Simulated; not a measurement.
# Rh2Bi2, PBE0: a self-consistent calculation at fixed positions

Program: an electronic-structure code (development build), plane waves with its own PAW datasets. The cell is strained, with displaced atoms. It was generated, and needn't be a real material.

## Input

Lengths are in Å, energies in eV and positions fractional. Keys for the starting density, mixing and convergence are left out.

```yaml
crystal:
  lattice:
    - [4.041619, 0.028536, -0.025782]
    - [-1.996097, 3.507311, 0.018548]
    - [-0.035662, 0.009036, 5.56248]
  atoms:
    - { symbol: Rh, position: [0.039824, 0.052941, 0.943809] }
    - { symbol: Rh, position: [0.992204, 0.989215, 0.512135] }
    - { symbol: Bi, position: [0.332916, 0.729287, 0.246008] }
    - { symbol: Bi, position: [0.706281, 0.318875, 0.692896] }
kpoints:
  mp_grid: { grid: [3, 3, 2], shift: [0, 0, 0] }
magnetization:
  spin_polarized: false
scf:
  occupations: { method: fermi_dirac }
hamiltonian:
  pseudopotentials: { kind: paw }
  xc: pbe0
basis:
  ecutwfc: 420
```

## Result

The hybrid ran on the mesh above. Its free energy and density were then corrected to a 5×5×3 mesh, by adding the change that a PBE run showed between the two meshes.

- Free energy: -37602.1871 eV per cell, -9400.5468 eV per atom (its zero depends on the PAW datasets)
- Valence electrons: 64
- k-points at the start of the run: 10
- Spin: not polarised

Electrons near each atom are the smooth valence density's integral over a sphere (radii in Å: Rh 1.40, Bi 1.40). The spheres may overlap, only waves up to 11 Å⁻¹ are summed, and the values aren't ionic charges.

| Atom | Electrons |
|---|---|
| Rh 1 | 16.55 |
| Rh 2 | 16.90 |
| Bi 3 | 12.94 |
| Bi 4 | 13.23 |

Long-wave Fourier components of the smooth valence density, as its integral over the cell times exp(-iG·r), in electrons:

| h k l | d, Å | Re | Im |
|---|---|---|---|
| 0 0 1 | 5.562 | -4.78 | 5.48 |
| 1 0 0 | 3.527 | 16.8 | -1.53 |
| 0 1 0 | 3.521 | 18.5 | -2.36 |
| 1 -1 0 | 3.484 | 9.93 | 0.39 |
| 1 0 -1 | 2.991 | 12.7 | -12.2 |
| 0 1 1 | 2.980 | 15.5 | 0.93 |
| 0 1 -1 | 2.971 | -15.6 | -3.64 |
| 1 -1 -1 | 2.970 | -7.90 | -2.24 |
| 1 0 1 | 2.966 | -13.2 | 0.48 |
| 1 -1 1 | 2.936 | 10.2 | 8.00 |
| 0 0 2 | 2.781 | 4.98 | -0.11 |
| 1 0 -2 | 2.194 | 12.4 | -5.02 |
| 1 -1 -2 | 2.187 | 22.8 | -6.81 |
| 0 1 2 | 2.186 | 14.2 | 2.05 |

This state isn't known to be the ground state.
